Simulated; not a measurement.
# Ba2H2Br2, PBE: a self-consistent calculation at fixed positions

Program: an electronic-structure code (development build), plane waves with its own PAW datasets. The cell is strained, with displaced atoms. It was generated, and needn't be a real material.

## Input

Lengths are in Å, energies in eV and positions fractional. Keys for the starting density, mixing and convergence are left out.

```yaml
crystal:
  lattice:
    - [4.417265, -0.039737, -0.031056]
    - [-0.039737, 4.41351, -0.0754]
    - [-0.050544, -0.122716, 7.270026]
  atoms:
    - { symbol: Ba, position: [0.945007, 0.48144, 0.159251] }
    - { symbol: Ba, position: [0.515107, 0.988325, 0.82015] }
    - { symbol: H, position: [0.99307, 0.986233, 0.015457] }
    - { symbol: H, position: [0.506438, 0.535235, 0.986639] }
    - { symbol: Br, position: [0.971375, 0.474501, 0.675288] }
    - { symbol: Br, position: [0.512084, 0.995626, 0.328395] }
kpoints:
  mp_grid: { grid: [4, 4, 3], shift: [0.5, 0.5, 0.0] }
magnetization:
  spin_polarized: false
scf:
  occupations: { method: fermi_dirac }
  lower_state_search: "off"
hamiltonian:
  pseudopotentials: { kind: paw }
  xc: pbe
basis:
  ecutwfc: 420
```

## Result

- Free energy: -17505.1866 eV per cell, -2917.5311 eV per atom (its zero depends on the PAW datasets)
- Energy extrapolated to zero smearing: -17505.1866 eV per cell
- Valence electrons: 36
- k-points at the start of the run: 24
- Spin: not polarised

Electrons near each atom are the smooth valence density's integral over a sphere (radii in Å: Ba 1.40, H 0.66, Br 1.40). The spheres may overlap, only waves up to 11 Å⁻¹ are summed, and the values aren't ionic charges.

| Atom | Electrons |
|---|---|
| Ba 1 | 7.41 |
| Ba 2 | 7.40 |
| H 3 | 0.68 |
| H 4 | 0.69 |
| Br 5 | 6.13 |
| Br 6 | 6.12 |

Long-wave Fourier components of the smooth valence density, as the integral over the cell of the density times exp(-iG·r), in electrons:

| h k l | d, Å | Re | Im |
|---|---|---|---|
| 0 0 1 | 7.266 | 4.17 | 0.54 |
| 1 0 0 | 4.416 | -0.37 | 3.81 |
| 0 1 0 | 4.411 | 0.10 | -0.57 |
| 0 1 -1 | 3.829 | -0.53 | -0.73 |
| 1 0 -1 | 3.798 | -0.07 | 1.95 |
| 1 0 1 | 3.750 | 1.11 | -0.56 |
| 0 1 1 | 3.715 | -0.74 | 1.46 |
| 0 0 2 | 3.633 | -7.50 | -0.54 |
| 1 -1 0 | 3.150 | -11.9 | 0.16 |
| 1 1 0 | 3.093 | -11.1 | -2.50 |
| 1 -1 1 | 2.905 | 0.26 | -0.44 |
| 1 1 -1 | 2.881 | 1.39 | -0.12 |
| 1 -1 -1 | 2.875 | 1.83 | 0.13 |
| 0 1 -2 | 2.853 | 0.32 | -8.74 |

This state isn't known to be the ground state.
